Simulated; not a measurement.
# AlO2Cu, PBE with spin-orbit coupling: a self-consistent calculation at fixed positions

Program: an electronic-structure code (development build), plane waves with its own PAW datasets. The cell is strained, with displaced atoms. It was generated, and needn't be a real material.

## Input

Lengths are in Å, energies in eV and positions fractional. Keys for the starting density, mixing and convergence are left out.

```yaml
crystal:
  lattice:
    - [-0.06229, -1.552322, 2.470409]
    - [0.690687, -1.368282, -2.487421]
    - [5.023226, 1.464074, 2.395329]
  atoms:
    - { symbol: Al, position: [0.48422, 0.525398, 0.509864] }
    - { symbol: O, position: [0.915131, 0.251248, 0.410409] }
    - { symbol: O, position: [0.124425, 0.952782, 0.669642] }
    - { symbol: Cu, position: [0.049297, 0.976158, 0.991327], spin: 1, spin_axis: [0.87293, 0.25442, 0.41626] }
kpoints:
  mp_grid: { grid: [7, 7, 3], shift: [0.5, 0.5, 0.5] }
magnetization:
  noncollinear: true
  spin_orbit: true
scf:
  occupations: { method: gaussian, width: 0.1351 }
hamiltonian:
  pseudopotentials: { kind: paw_fr }
  xc: pbe
basis:
  ecutwfc: 420
```

## Result

- Free energy: -8298.4480 eV per cell, -2074.6120 eV per atom (its zero depends on the PAW datasets)
- Energy extrapolated to zero smearing: -8298.4480 eV per cell
- Valence electrons: 34
- k-points at the start of the run: 147
- Spin: spinor wavefunctions, with every site's spin moment under 0.01 μB

Electrons near each atom are the smooth valence density's integral over a sphere (radii in Å: Al 1.40, O 0.95, Cu 1.40). The spheres may overlap, only waves up to 11 Å⁻¹ are summed, and the values aren't ionic charges.

| Atom | Electrons |
|---|---|
| Al 1 | 5.02 |
| O 2 | 5.96 |
| O 3 | 5.90 |
| Cu 4 | 18.58 |

Long-wave Fourier components of the smooth valence density, as the integral over the cell of the density times exp(-iG·r), in electrons:

| h k l | d, Å | Re | Im |
|---|---|---|---|
| 0 0 1 | 5.526 | 8.14 | 2.98 |
| 0 0 2 | 2.763 | 13.9 | 1.75 |
| 1 0 0 | 2.557 | 18.9 | -4.90 |
| 0 1 0 | 2.516 | 16.7 | -0.88 |
| 0 1 -1 | 2.486 | 14.6 | 0.73 |
| 1 -1 1 | 2.473 | 17.6 | -3.67 |
| 1 -1 0 | 2.415 | 11.5 | -5.75 |
| 1 0 1 | 2.398 | 11.8 | -3.00 |
| 1 0 -1 | 2.249 | 4.61 | -5.27 |
| 0 1 1 | 2.135 | 7.55 | 7.67 |
| 1 -1 2 | 2.127 | 4.56 | -4.20 |
| 0 1 -2 | 2.079 | 6.37 | 1.19 |
| 1 -1 -1 | 2.021 | 6.89 | -8.76 |
| 1 0 2 | 1.960 | 7.95 | 0.09 |

This state isn't known to be the ground state.
